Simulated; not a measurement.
# NAgO2, r2SCAN: a self-consistent calculation at fixed positions

Program: an electronic-structure code (development build), plane waves with its own PAW datasets. The cell is strained, with displaced atoms. It was generated, and needn't be a real material.

## Input

Lengths are in Å, energies in eV and positions fractional. Keys for the starting density, mixing and convergence are left out.

```yaml
crystal:
  lattice:
    - [-1.756494, 3.050818, 2.563872]
    - [3.535022, 0.001143, 0.013643]
    - [1.758493, 3.091567, -2.611053]
  atoms:
    - { symbol: "N", position: [0.444692, 0.450791, 0.557161] }
    - { symbol: Ag, position: [0.000479, 0.935783, 0.051474] }
    - { symbol: O, position: [0.726323, 0.584751, 0.594378] }
    - { symbol: O, position: [0.379137, 0.540619, 0.251417] }
kpoints:
  mp_grid: { grid: [5, 6, 5], shift: [0.5, 0.5, 0.5] }
magnetization:
  spin_polarized: false
scf:
  occupations: { method: fermi_dirac }
  lower_state_search: "off"
hamiltonian:
  pseudopotentials: { kind: paw }
  xc: r2scan
basis:
  ecutwfc: 500
```

## Result

- Free energy: -9120.9456 eV per cell, -2280.2364 eV per atom (its zero depends on the PAW datasets)
- Energy extrapolated to zero smearing: -9120.9456 eV per cell
- Valence electrons: 36
- k-points at the start of the run: 75
- Spin: not polarised

Electrons near each atom are the smooth valence density's integral over a sphere (radii in Å: N 1.02, Ag 1.40, O 0.95). The spheres may overlap, only waves up to 11 Å⁻¹ are summed, and the values aren't ionic charges.

| Atom | Electrons |
|---|---|
| N 1 | 6.20 |
| Ag 2 | 17.87 |
| O 3 | 6.17 |
| O 4 | 5.86 |

Long-wave Fourier components of the smooth valence density, as the integral over the cell of the density times exp(-iG·r), in electrons:

| h k l | d, Å | Re | Im |
|---|---|---|---|
| 0 0 1 | 3.994 | 6.53 | -5.61 |
| 1 0 0 | 3.934 | 7.01 | 0.08 |
| 1 0 1 | 3.071 | 10.3 | -4.87 |
| 0 1 1 | 3.065 | 19.1 | 1.17 |
| 1 -1 0 | 3.063 | 20.2 | -4.61 |
| 0 1 0 | 2.932 | 0.70 | 7.16 |
| 1 -1 -1 | 2.911 | 1.85 | 1.20 |
| 1 0 -1 | 2.594 | 17.9 | -0.24 |
| 1 -1 1 | 2.129 | 7.36 | -3.87 |
| 0 1 2 | 2.122 | 10.6 | 1.09 |
| 1 1 1 | 2.112 | 11.3 | -1.03 |
| 2 -1 0 | 2.103 | 9.27 | -5.24 |
| 0 0 2 | 1.997 | 6.12 | -9.18 |
| 0 1 -1 | 1.994 | 9.91 | 4.23 |

This state isn't known to be the ground state.
